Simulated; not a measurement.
# ZrF6Cs2, r2SCAN: a self-consistent calculation at fixed positions

Program: an electronic-structure code (development build), plane waves with its own PAW datasets. The cell matches entry 1534287 of the Crystallography Open Database, at 1.020 times its volume per atom.

## Input

Lengths are in Å, energies in eV and positions fractional. Keys for the starting density, mixing and convergence are left out.

```yaml
crystal:
  lattice:
    - [3.225712, 5.587095, 0.0]
    - [-3.225712, 5.587095, 0.0]
    - [0.0, 0.0, 5.042377]
  atoms:
    - { symbol: Zr, position: [0.0, 0.0, 0.0] }
    - { symbol: F, position: [0.16, 0.68, 0.198] }
    - { symbol: F, position: [0.16, 0.16, 0.198] }
    - { symbol: F, position: [0.68, 0.16, 0.198] }
    - { symbol: F, position: [0.84, 0.32, 0.802] }
    - { symbol: F, position: [0.32, 0.84, 0.802] }
    - { symbol: F, position: [0.84, 0.84, 0.802] }
    - { symbol: Cs, position: [0.3333, 0.3334, 0.692] }
    - { symbol: Cs, position: [0.6667, 0.6666, 0.308] }
kpoints:
  mp_grid: { grid: [3, 3, 4], shift: [0.0, 0.0, 0.0] }
magnetization:
  spin_polarized: false
scf:
  occupations: { method: methfessel_paxton, width: 0.0278 }
  lower_state_search: "off"
hamiltonian:
  pseudopotentials: { kind: paw }
  xc: r2scan
basis:
  ecutwfc: 500
```

## Result

- Free energy: -20440.9735 eV per cell, -2271.2193 eV per atom (its zero depends on the PAW datasets)
- Energy extrapolated to zero smearing: -20440.9735 eV per cell
- Valence electrons: 72
- k-points at the start of the run: 14
- Spin: not polarised

Electrons near each atom are the smooth valence density's integral over a sphere (radii in Å: Zr 1.40, F 0.96, Cs 1.40). The spheres may overlap, only waves up to 11 Å⁻¹ are summed, and the values aren't ionic charges.

| Atom | Electrons |
|---|---|
| Zr 1 | 10.27 |
| F 2 | 6.74 |
| F 3 | 6.74 |
| F 4 | 6.74 |
| F 5 | 6.74 |
| F 6 | 6.74 |
| F 7 | 6.74 |
| Cs 8 | 6.69 |
| Cs 9 | 6.69 |

Long-wave Fourier components of the smooth valence density, as its integral over the cell times exp(-iG·r), in electrons:

| h k l | d, Å | Re | Im |
|---|---|---|---|
| 0 1 0 | 5.587 | 11.3 | 0.00 |
| 1 0 0 | 5.587 | 11.4 | 0.00 |
| 1 1 0 | 5.587 | 11.4 | 0.00 |
| 0 0 1 | 5.042 | 17.1 | 0.00 |
| 0 1 1 | 3.743 | 9.06 | 0.00 |
| 0 1 -1 | 3.743 | 13.2 | 0.00 |
| 1 0 1 | 3.743 | 9.06 | 0.00 |
| 1 0 -1 | 3.743 | 13.2 | 0.00 |
| 1 1 1 | 3.743 | 13.2 | 0.00 |
| 1 1 -1 | 3.743 | 9.06 | 0.00 |
| 1 -1 0 | 3.226 | 1.72 | 0.00 |
| 1 2 0 | 3.226 | 1.72 | 0.00 |
| 2 1 0 | 3.226 | 1.71 | 0.00 |
| 0 2 0 | 2.793 | -13.1 | 0.00 |

This state isn't known to be the ground state.
